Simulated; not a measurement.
# Br8Pb4, a composed functional: a self-consistent calculation at fixed positions

Program: an electronic-structure code (development build), plane waves with its own PAW datasets. The cell is a slab in vacuum. It was generated, and needn't be a real material.

## Input

Lengths are in Å, energies in eV and positions fractional. Keys for the starting density, mixing and convergence are left out.

```yaml
crystal:
  lattice:
    - [4.772628, 0.0, 0.0]
    - [-0.050932, -9.753497, 0.0]
    - [0.0, 0.0, 19.663911]
  atoms:
    - { symbol: Br, position: [0.158406, 0.062047, 0.331812] }
    - { symbol: Br, position: [0.704653, 0.903011, 0.030141] }
    - { symbol: Br, position: [0.247294, 0.39418, 0.122628] }
    - { symbol: Br, position: [0.790032, 0.584384, 0.242137] }
    - { symbol: Br, position: [0.298284, 0.796704, 0.166727] }
    - { symbol: Br, position: [0.768082, 0.140317, 0.184585] }
    - { symbol: Br, position: [0.281309, 0.608671, 0.375251] }
    - { symbol: Br, position: [0.740545, 0.272619, 0.394468] }
    - { symbol: Pb, position: [0.221228, 0.038273, 0.061825] }
    - { symbol: Pb, position: [0.706772, 0.884086, 0.280278] }
    - { symbol: Pb, position: [0.215914, 0.423202, 0.291566] }
    - { symbol: Pb, position: [0.709535, 0.563492, 0.062068] }
kpoints:
  mp_grid: { grid: [4, 2, 1], shift: [0.5, 0.5, 0.0] }
magnetization:
  spin_polarized: false
scf:
  occupations: { method: fermi_dirac, width: 0.018 }
  lower_state_search: "off"
hamiltonian:
  pseudopotentials: { kind: paw }
  xc: { exchange: { b88: 0.82, rpbe: 0.18 }, correlation: pbe }
basis:
  ecutwfc: 420
```

## Result

- Free energy: -70137.3662 eV per cell, -5844.7805 eV per atom (its zero depends on the PAW datasets)
- Energy extrapolated to zero smearing: -70137.3597 eV per cell
- Valence electrons: 112
- k-points at the start of the run: 4
- Spin: not polarised

Electrons near each atom are the smooth valence density's integral over a sphere (radii in Å: Br 1.40, Pb 1.40). The spheres may overlap, only waves up to 11 Å⁻¹ are summed, and the values aren't ionic charges.

| Atom | Electrons |
|---|---|
| Br 1 | 5.98 |
| Br 2 | 6.11 |
| Br 3 | 5.97 |
| Br 4 | 6.09 |
| Br 5 | 6.01 |
| Br 6 | 5.99 |
| Br 7 | 6.14 |
| Br 8 | 5.94 |
| Pb 9 | 11.79 |
| Pb 10 | 11.75 |
| Pb 11 | 11.94 |
| Pb 12 | 11.73 |

Long-wave Fourier components of the smooth valence density, as the integral over the cell of the density times exp(-iG·r), in electrons:

| h k l | d, Å | Re | Im |
|---|---|---|---|
| 0 0 1 | 19.664 | 23.4 | -77.4 |
| 0 0 2 | 9.832 | -14.6 | -8.48 |
| 0 1 0 | 9.754 | -0.46 | 3.77 |
| 0 1 1 | 8.738 | 8.89 | 10.0 |
| 0 1 -1 | 8.738 | 4.91 | 4.17 |
| 0 1 2 | 6.924 | 8.85 | -5.26 |
| 0 1 -2 | 6.924 | -0.16 | 2.83 |
| 0 0 3 | 6.555 | 24.7 | -12.6 |
| 0 1 3 | 5.440 | -3.62 | 3.03 |
| 0 1 -3 | 5.440 | 7.56 | 1.68 |
| 0 0 4 | 4.916 | 1.91 | -32.8 |
| 0 2 0 | 4.877 | 23.9 | 2.69 |
| 1 0 0 | 4.773 | -0.88 | 0.44 |
| 0 2 1 | 4.733 | 20.7 | -17.1 |

This state isn't known to be the ground state.
